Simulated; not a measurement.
# Pr4Pd4Sn4, r2SCAN: a self-consistent calculation at fixed positions

Program: an electronic-structure code (development build), plane waves with its own PAW datasets. The cell is a crystal's, with a point defect. It was generated, and needn't be a real material.

## Input

Lengths are in Å, energies in eV and positions fractional. Keys for the starting density, mixing and convergence are left out.

```yaml
crystal:
  lattice:
    - [7.968418, 0.021784, -0.010905]
    - [0.013638, 4.768889, 0.17629]
    - [-0.01164, 0.30056, 8.156557]
  atoms:
    - { symbol: Pr, position: [0.999909, 0.250547, 0.706121] }
    - { symbol: Pr, position: [0.497141, 0.767953, 0.19143] }
    - { symbol: Pr, position: [0.488766, 0.241664, 0.806332] }
    - { symbol: Pr, position: [0.997292, 0.750546, 0.299714] }
    - { symbol: Pd, position: [0.197251, 0.251391, 0.089154] }
    - { symbol: Sn, position: [0.303184, 0.749412, 0.602533] }
    - { symbol: Pd, position: [0.696389, 0.245204, 0.409989] }
    - { symbol: Pd, position: [0.806296, 0.749075, 0.904837] }
    - { symbol: Pd, position: [0.304797, 0.231243, 0.406239] }
    - { symbol: Sn, position: [0.188837, 0.754164, 0.917936] }
    - { symbol: Sn, position: [0.788817, 0.268035, 0.091245] }
    - { symbol: Sn, position: [0.69936, 0.769063, 0.580661] }
kpoints:
  mp_grid: { grid: [3, 4, 3], shift: [0.0, 0.0, 0.0] }
magnetization:
  spin_polarized: false
scf:
  occupations: { method: fermi_dirac }
  lower_state_search: standard
hamiltonian:
  pseudopotentials: { kind: paw }
  xc: r2scan
basis:
  ecutwfc: 500
```

## Result

- Free energy: -79895.8186 eV per cell, -6657.9849 eV per atom (its zero depends on the PAW datasets)
- Energy extrapolated to zero smearing: -79895.1097 eV per cell
- Valence electrons: 180
- k-points at the start of the run: 19
- Spin: not polarised

Electrons near each atom are the smooth valence density's integral over a sphere (radii in Å: Pr 1.40, Pd 1.40, Sn 1.40). The spheres may overlap, only waves up to 11 Å⁻¹ are summed, and the values aren't ionic charges.

| Atom | Electrons |
|---|---|
| Pr 1 | 10.32 |
| Pr 2 | 10.29 |
| Pr 3 | 10.34 |
| Pr 4 | 10.29 |
| Pd 5 | 17.26 |
| Sn 6 | 12.37 |
| Pd 7 | 17.30 |
| Pd 8 | 17.26 |
| Pd 9 | 17.21 |
| Sn 10 | 12.41 |
| Sn 11 | 12.35 |
| Sn 12 | 12.34 |

Long-wave Fourier components of the smooth valence density, as its integral over the cell times exp(-iG·r), in electrons:

| h k l | d, Å | Re | Im |
|---|---|---|---|
| 0 0 1 | 8.140 | 1.91 | -4.46 |
| 1 0 0 | 7.968 | -0.23 | -0.25 |
| 1 0 -1 | 5.703 | 20.9 | -4.49 |
| 1 0 1 | 5.685 | 14.5 | 0.97 |
| 0 1 0 | 4.759 | 3.82 | -8.16 |
| 0 1 1 | 4.247 | -26.1 | 6.22 |
| 1 1 0 | 4.096 | -10.5 | 3.29 |
| 1 -1 0 | 4.075 | 5.28 | -5.99 |
| 0 0 2 | 4.070 | 15.5 | 7.64 |
| 2 0 0 | 3.984 | -45.0 | 0.26 |
| 0 1 -1 | 3.982 | 19.7 | 6.81 |
| 1 1 1 | 3.753 | -6.07 | -1.99 |
| 1 -1 -1 | 3.743 | 7.79 | -0.73 |
| 1 0 -2 | 3.629 | 6.76 | 2.17 |

This state isn't known to be the ground state.
